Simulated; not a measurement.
# NSi, LDA: a self-consistent calculation at fixed positions

Program: an electronic-structure code (development build), plane waves with its own PAW datasets. The cell is a known structure type with other elements put in, at an estimated volume, with no exact symmetry. It was generated, and needn't be a real material.

## Input

Lengths are in Å, energies in eV and positions fractional. Keys for the starting density, mixing and convergence are left out.

```yaml
crystal:
  lattice:
    - [-0.07139666, 2.0921913, 2.05864251]
    - [2.0492894, -0.02295838, 2.01020423]
    - [1.99805596, 1.99251959, 0.02827506]
  atoms:
    - { symbol: "N", position: [0.484062, 0.514263, 0.499254] }
    - { symbol: Si, position: [0.00753, 0.995761, 0.993142] }
kpoints:
  mp_grid: { grid: [7, 7, 8], shift: [0.0, 0.5, 0.0] }
magnetization:
  spin_polarized: false
scf:
  occupations: { method: fermi_dirac }
  lower_state_search: "off"
hamiltonian:
  pseudopotentials: { kind: paw }
  xc: lda
basis:
  ecutwfc: 420
```

## Result

- Free energy: -982.0159 eV per cell, -491.0079 eV per atom (its zero depends on the PAW datasets)
- Energy extrapolated to zero smearing: -982.0063 eV per cell
- Valence electrons: 9
- k-points at the start of the run: 197
- Spin: not polarised

Electrons near each atom are the smooth valence density's integral over a sphere (radii in Å: N 1.02, Si 1.40). The spheres may overlap, only waves up to 11 Å⁻¹ are summed, and the values aren't ionic charges.

| Atom | Electrons |
|---|---|
| N 1 | 5.08 |
| Si 2 | 4.32 |

Long-wave Fourier components of the smooth valence density, as its integral over the cell times exp(-iG·r), in electrons:

| h k l | d, Å | Re | Im |
|---|---|---|---|
| 1 0 0 | 2.444 | -2.27 | -0.30 |
| 0 1 0 | 2.368 | -2.25 | 0.25 |
| 1 1 1 | 2.335 | -2.25 | -0.03 |
| 0 0 1 | 2.291 | -2.23 | 0.00 |
| 0 1 1 | 2.057 | 2.32 | -0.19 |
| 1 0 1 | 2.050 | 2.30 | 0.24 |
| 1 1 0 | 2.019 | 2.24 | 0.02 |
| 1 -1 0 | 1.497 | 0.84 | 0.21 |
| 2 1 1 | 1.466 | 0.77 | 0.12 |
| 1 0 -1 | 1.447 | 0.72 | 0.10 |
| 1 2 1 | 1.435 | 0.69 | -0.08 |
| 0 1 -1 | 1.413 | 0.63 | -0.07 |
| 1 1 2 | 1.411 | 0.63 | 0.00 |
| 2 0 1 | 1.270 | -0.69 | -0.11 |

This state isn't known to be the ground state.
